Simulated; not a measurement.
# Mo4Si4, PBEsol: a self-consistent calculation at fixed positions

Program: an electronic-structure code (development build), plane waves with its own PAW datasets. The cell is a known structure type with other elements put in, at an estimated volume. It was generated, and needn't be a real material.

## Input

Lengths are in Å, energies in eV and positions fractional. Keys for the starting density, mixing and convergence are left out.

```yaml
crystal:
  lattice:
    - [0.0, 3.444739, 0.0]
    - [3.444739, 0.0, 0.0]
    - [1.722369, 1.722369, -9.4134]
  atoms:
    - { symbol: Mo, position: [0.197, 0.197, 0.606] }
    - { symbol: Mo, position: [0.947, 0.447, 0.106] }
    - { symbol: Mo, position: [0.553, 0.053, 0.894] }
    - { symbol: Mo, position: [0.803, 0.803, 0.394] }
    - { symbol: Si, position: [0.352, 0.352, 0.296] }
    - { symbol: Si, position: [0.102, 0.602, 0.796] }
    - { symbol: Si, position: [0.398, 0.898, 0.204] }
    - { symbol: Si, position: [0.648, 0.648, 0.704] }
kpoints:
  mp_grid: { grid: [5, 5, 2], shift: [0.0, 0.0, 0.0] }
magnetization:
  spin_polarized: false
scf:
  occupations: { method: cold, width: 0.0279 }
  lower_state_search: "off"
hamiltonian:
  pseudopotentials: { kind: paw }
  xc: pbesol
basis:
  ecutwfc: 420
```

## Result

- Free energy: -22070.6560 eV per cell, -2758.8320 eV per atom (its zero depends on the PAW datasets)
- Energy extrapolated to zero smearing: -22070.6559 eV per cell
- Valence electrons: 72
- k-points at the start of the run: 18
- Spin: not polarised

Electrons near each atom are the smooth valence density's integral over a sphere (radii in Å: Mo 1.40, Si 1.40). The spheres may overlap, only waves up to 11 Å⁻¹ are summed, and the values aren't ionic charges.

| Atom | Electrons |
|---|---|
| Mo 1 | 12.80 |
| Mo 2 | 12.80 |
| Mo 3 | 12.80 |
| Mo 4 | 12.80 |
| Si 5 | 4.84 |
| Si 6 | 4.84 |
| Si 7 | 4.84 |
| Si 8 | 4.84 |

Long-wave Fourier components of the smooth valence density, as its integral over the cell times exp(-iG·r), in electrons:

| h k l | d, Å | Re | Im |
|---|---|---|---|
| 0 0 2 | 4.707 | 1.97 | 0.00 |
| 0 1 0 | 3.389 | 3.86 | -3.86 |
| 0 1 1 | 3.389 | 3.86 | 3.86 |
| 1 0 0 | 3.389 | 3.86 | 3.86 |
| 1 0 1 | 3.389 | 3.86 | -3.86 |
| 0 1 2 | 3.020 | -10.9 | 10.9 |
| 0 1 -1 | 3.020 | -10.9 | -10.9 |
| 1 0 2 | 3.020 | -10.9 | -10.9 |
| 1 0 -1 | 3.020 | -10.9 | 10.9 |
| 0 1 3 | 2.542 | 12.8 | 12.8 |
| 0 1 -2 | 2.542 | 12.8 | -12.8 |
| 1 0 3 | 2.542 | 12.8 | -12.8 |
| 1 0 -2 | 2.542 | 12.8 | 12.8 |
| 1 -1 1 | 2.358 | -18.3 | 0.00 |

This state isn't known to be the ground state.
